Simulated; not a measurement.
# Cl4Te4In4, a composed functional: a self-consistent calculation at fixed positions

Program: an electronic-structure code (development build), plane waves with its own PAW datasets. The cell is a known structure type with other elements put in, at an estimated volume. It was generated, and needn't be a real material.

## Input

Lengths are in Å, energies in eV and positions fractional. Keys for the starting density, mixing and convergence are left out.

```yaml
crystal:
  lattice:
    - [7.679803, 0.0, 0.0]
    - [0.0, 7.351728, 0.0]
    - [-3.633186, 0.0, 7.121306]
  atoms:
    - { symbol: Cl, position: [0.34, 0.3867, 0.6053] }
    - { symbol: Cl, position: [0.66, 0.8867, 0.8947] }
    - { symbol: Cl, position: [0.66, 0.6133, 0.3947] }
    - { symbol: Cl, position: [0.34, 0.1133, 0.1053] }
    - { symbol: Te, position: [0.8127, 0.3585, 0.0662] }
    - { symbol: Te, position: [0.1873, 0.8585, 0.4338] }
    - { symbol: Te, position: [0.1873, 0.6415, 0.9338] }
    - { symbol: Te, position: [0.8127, 0.1415, 0.5662] }
    - { symbol: In, position: [0.0378, 0.1956, 0.3896] }
    - { symbol: In, position: [0.9622, 0.6956, 0.1104] }
    - { symbol: In, position: [0.9622, 0.8044, 0.6104] }
    - { symbol: In, position: [0.0378, 0.3044, 0.8896] }
kpoints:
  mp_grid: { grid: [3, 3, 3], shift: [0.0, 0.5, 0.5] }
magnetization:
  spin_polarized: false
scf:
  occupations: { method: fermi_dirac }
  lower_state_search: "off"
hamiltonian:
  pseudopotentials: { kind: paw }
  xc: { exchange: rpbe, correlation: lda }
basis:
  ecutwfc: 420
```

## Result

- Free energy: -55254.6479 eV per cell, -4604.5540 eV per atom (its zero depends on the PAW datasets)
- Energy extrapolated to zero smearing: -55254.6479 eV per cell
- Valence electrons: 144
- k-points at the start of the run: 10
- Spin: not polarised

Electrons near each atom are the smooth valence density's integral over a sphere (radii in Å: Cl 1.28, Te 1.40, In 1.40). The spheres may overlap, only waves up to 11 Å⁻¹ are summed, and the values aren't ionic charges.

| Atom | Electrons |
|---|---|
| Cl 1 | 6.20 |
| Cl 2 | 6.20 |
| Cl 3 | 6.20 |
| Cl 4 | 6.20 |
| Te 5 | 14.26 |
| Te 6 | 14.26 |
| Te 7 | 14.26 |
| Te 8 | 14.26 |
| In 9 | 11.53 |
| In 10 | 11.53 |
| In 11 | 11.53 |
| In 12 | 11.53 |

Long-wave Fourier components of the smooth valence density, as its integral over the cell times exp(-iG·r), in electrons:

| h k l | d, Å | Re | Im |
|---|---|---|---|
| 1 0 0 | 6.841 | 52.3 | 0.00 |
| 0 1 1 | 5.115 | -27.1 | 0.00 |
| 0 1 -1 | 5.115 | -27.1 | 0.00 |
| 1 1 0 | 5.008 | 15.5 | 0.00 |
| 1 -1 0 | 5.008 | -15.5 | 0.00 |
| 1 1 -1 | 4.943 | -5.93 | 0.00 |
| 1 -1 -1 | 4.943 | -5.93 | 0.00 |
| 1 0 -2 | 3.986 | -8.35 | 0.00 |
| 0 2 0 | 3.676 | -33.7 | 0.00 |
| 1 1 1 | 3.575 | -43.0 | 0.00 |
| 1 -1 1 | 3.575 | -43.0 | 0.00 |
| 0 0 2 | 3.561 | 39.6 | 0.00 |
| 1 1 -2 | 3.504 | -10.0 | 0.00 |
| 1 -1 -2 | 3.504 | 10.0 | 0.00 |

This state isn't known to be the ground state.
